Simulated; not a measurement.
# V4Cl3O4, r2SCAN: a self-consistent calculation at fixed positions

Program: an electronic-structure code (development build), plane waves with its own PAW datasets. The cell is a crystal's, with a point defect. It was generated, and needn't be a real material.

## Input

Lengths are in Å, energies in eV and positions fractional. Keys for the starting density, mixing and convergence are left out.

```yaml
crystal:
  lattice:
    - [3.802068, 0.014052, 0.028124]
    - [0.024536, 6.616392, 0.00555]
    - [0.058852, 0.006652, 7.811508]
  atoms:
    - { symbol: V, position: [0.971111, 0.231547, 0.09826] }
    - { symbol: V, position: [0.026469, 0.751241, 0.092956] }
    - { symbol: V, position: [0.464011, 0.003023, 0.866759] }
    - { symbol: V, position: [0.536681, 0.495553, 0.872696] }
    - { symbol: Cl, position: [0.022323, 0.003086, 0.330742] }
    - { symbol: Cl, position: [0.986923, 0.500377, 0.34527] }
    - { symbol: Cl, position: [0.48761, 0.74693, 0.651515] }
    - { symbol: O, position: [0.037997, 0.984668, 0.979695] }
    - { symbol: O, position: [0.016779, 0.479393, 0.941505] }
    - { symbol: O, position: [0.44973, 0.248087, 0.045746] }
    - { symbol: O, position: [0.501318, 0.753419, 0.043844] }
kpoints:
  mp_grid: { grid: [5, 3, 3], shift: [0.5, 0.5, 0.5] }
magnetization:
  spin_polarized: false
scf:
  occupations: { method: gaussian, width: 0.0146 }
  lower_state_search: "off"
hamiltonian:
  pseudopotentials: { kind: paw }
  xc: r2scan
basis:
  ecutwfc: 500
```

## Result

- Free energy: -17199.3307 eV per cell, -1563.5755 eV per atom (its zero depends on the PAW datasets)
- Energy extrapolated to zero smearing: -17199.3299 eV per cell
- Valence electrons: 97
- k-points at the start of the run: 23
- Spin: not polarised

Electrons near each atom are the smooth valence density's integral over a sphere (radii in Å: V 1.40, Cl 1.28, O 0.95). The spheres may overlap, only waves up to 11 Å⁻¹ are summed, and the values aren't ionic charges.

| Atom | Electrons |
|---|---|
| V 1 | 12.80 |
| V 2 | 12.99 |
| V 3 | 12.37 |
| V 4 | 12.32 |
| Cl 5 | 6.25 |
| Cl 6 | 6.19 |
| Cl 7 | 6.25 |
| O 8 | 5.92 |
| O 9 | 5.77 |
| O 10 | 5.77 |
| O 11 | 5.77 |

Long-wave Fourier components of the smooth valence density, as its integral over the cell times exp(-iG·r), in electrons:

| h k l | d, Å | Re | Im |
|---|---|---|---|
| 0 0 1 | 7.811 | 47.6 | -2.20 |
| 0 1 0 | 6.616 | 1.45 | 5.32 |
| 0 1 1 | 5.053 | -2.54 | -5.49 |
| 0 1 -1 | 5.045 | 6.16 | -1.23 |
| 0 0 2 | 3.905 | 17.3 | 4.63 |
| 1 0 0 | 3.802 | 4.62 | -3.70 |
| 1 0 1 | 3.438 | 0.77 | -30.8 |
| 1 0 -1 | 3.398 | 0.67 | 25.3 |
| 0 1 2 | 3.366 | 4.67 | -4.16 |
| 0 1 -2 | 3.361 | -4.04 | 2.68 |
| 0 2 0 | 3.308 | 3.95 | 0.18 |
| 1 1 0 | 3.307 | 2.71 | -9.22 |
| 1 -1 0 | 3.286 | -1.06 | -1.42 |
| 1 1 1 | 3.060 | 6.90 | -3.41 |

This state isn't known to be the ground state.
